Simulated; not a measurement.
# Co4Dy2, PBE: a self-consistent calculation at fixed positions

Program: an electronic-structure code (development build), plane waves with its own PAW datasets. The cell is a known structure type with other elements put in, then strained and with its atoms displaced. It was generated, and needn't be a real material.

## Input

Lengths are in Å, energies in eV and positions fractional. Keys for the starting density, mixing and convergence are left out.

```yaml
crystal:
  lattice:
    - [-0.006218, 3.65497, 3.642926]
    - [3.563994, 0.027466, 3.609241]
    - [3.625341, 3.682632, -0.03388]
  atoms:
    - { symbol: Co, position: [0.668393, 0.642667, 0.58619] }
    - { symbol: Co, position: [0.137685, 0.627238, 0.609754] }
    - { symbol: Co, position: [0.579706, 0.675902, 0.136166] }
    - { symbol: Co, position: [0.641246, 0.107049, 0.645111] }
    - { symbol: Dy, position: [0.973471, 0.032996, 0.006513] }
    - { symbol: Dy, position: [0.259763, 0.27961, 0.218878] }
kpoints:
  mp_grid: { grid: [4, 4, 4], shift: [0.0, 0.5, 0.0] }
magnetization:
  spin_polarized: false
scf:
  occupations: { method: fermi_dirac }
  lower_state_search: "off"
hamiltonian:
  pseudopotentials: { kind: paw }
  xc: pbe
basis:
  ecutwfc: 420
```

## Result

- Free energy: -41708.5430 eV per cell, -6951.4238 eV per atom (its zero depends on the PAW datasets)
- Energy extrapolated to zero smearing: -41707.7128 eV per cell
- Valence electrons: 108
- k-points at the start of the run: 32
- Spin: not polarised

Electrons near each atom are the smooth valence density's integral over a sphere (radii in Å: Co 1.39, Dy 1.40). The spheres may overlap, only waves up to 11 Å⁻¹ are summed, and the values aren't ionic charges.

| Atom | Electrons |
|---|---|
| Co 1 | 16.68 |
| Co 2 | 16.68 |
| Co 3 | 16.69 |
| Co 4 | 16.69 |
| Dy 5 | 18.07 |
| Dy 6 | 18.08 |

Long-wave Fourier components of the smooth valence density, as its integral over the cell times exp(-iG·r), in electrons:

| h k l | d, Å | Re | Im |
|---|---|---|---|
| 0 0 1 | 4.241 | -4.52 | 1.40 |
| 1 0 0 | 4.198 | -5.28 | 6.94 |
| 1 1 1 | 4.188 | -5.08 | -5.48 |
| 0 1 0 | 4.146 | -2.08 | 7.28 |
| 1 0 1 | 3.655 | -6.69 | -0.07 |
| 1 1 0 | 3.643 | -4.09 | 3.89 |
| 0 1 1 | 3.597 | 7.93 | -4.51 |
| 1 0 -1 | 2.584 | 21.2 | -7.96 |
| 1 1 2 | 2.583 | 22.1 | -0.57 |
| 2 1 1 | 2.580 | 22.8 | 4.79 |
| 0 1 -1 | 2.580 | 21.3 | -11.2 |
| 1 -1 0 | 2.544 | 19.4 | 13.3 |
| 1 2 1 | 2.536 | 20.6 | -7.74 |
| 1 0 2 | 2.213 | 21.3 | 23.3 |

This state isn't known to be the ground state.
